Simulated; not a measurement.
# I3CsGe, a composed functional: a self-consistent calculation at fixed positions

Program: an electronic-structure code (development build), plane waves with its own PAW datasets. The cell is strained, with displaced atoms. It was generated, and needn't be a real material.

## Input

Lengths are in Å, energies in eV and positions fractional. Keys for the starting density, mixing and convergence are left out.

```yaml
crystal:
  lattice:
    - [4.221646, 2.416125, 3.538191]
    - [-4.220052, 2.382176, 3.559469]
    - [-0.028604, -4.822006, 3.564995]
  atoms:
    - { symbol: I, position: [0.521672, 0.007209, 0.507366] }
    - { symbol: I, position: [0.518063, 0.494513, 0.002721] }
    - { symbol: I, position: [0.00918, 0.50578, 0.503125] }
    - { symbol: Cs, position: [0.007215, 0.011595, 0.011367] }
    - { symbol: Ge, position: [0.529517, 0.534467, 0.539612] }
kpoints:
  mp_grid: { grid: [3, 3, 3], shift: [0.0, 0.5, 0.5] }
magnetization:
  spin_polarized: false
scf:
  occupations: { method: fermi_dirac }
  lower_state_search: "off"
hamiltonian:
  pseudopotentials: { kind: paw }
  xc: { exchange: slater, correlation: lyp }
basis:
  ecutwfc: 420
```

## Result

- Free energy: -31493.5871 eV per cell, -6298.7174 eV per atom (its zero depends on the PAW datasets)
- Energy extrapolated to zero smearing: -31493.5868 eV per cell
- Valence electrons: 74
- k-points at the start of the run: 14
- Spin: not polarised

Electrons near each atom are the smooth valence density's integral over a sphere (radii in Å: I 1.40, Cs 1.40, Ge 1.40). The spheres may overlap, only waves up to 11 Å⁻¹ are summed, and the values aren't ionic charges.

| Atom | Electrons |
|---|---|
| I 1 | 15.05 |
| I 2 | 15.06 |
| I 3 | 15.03 |
| Cs 4 | 6.61 |
| Ge 5 | 12.50 |

Long-wave Fourier components of the smooth valence density, as its integral over the cell times exp(-iG·r), in electrons:

| h k l | d, Å | Re | Im |
|---|---|---|---|
| 1 0 0 | 6.013 | -20.1 | 4.80 |
| 0 1 0 | 6.008 | -20.2 | 1.54 |
| 0 0 1 | 5.991 | -20.1 | 3.29 |
| 0 1 1 | 4.322 | 2.07 | -5.56 |
| 1 0 1 | 4.293 | 2.13 | -4.97 |
| 1 1 0 | 4.280 | 2.56 | -2.46 |
| 1 -1 0 | 4.221 | 3.13 | 0.05 |
| 1 0 -1 | 4.196 | 3.21 | 1.41 |
| 0 1 -1 | 4.167 | 3.18 | -0.53 |
| 1 1 1 | 3.554 | 29.7 | 0.56 |
| 1 -1 -1 | 3.466 | 27.7 | -4.48 |
| 1 -1 1 | 3.435 | 27.2 | -1.79 |
| 1 1 -1 | 3.415 | 27.0 | -1.65 |
| 2 0 0 | 3.006 | 41.5 | -9.86 |

This state isn't known to be the ground state.
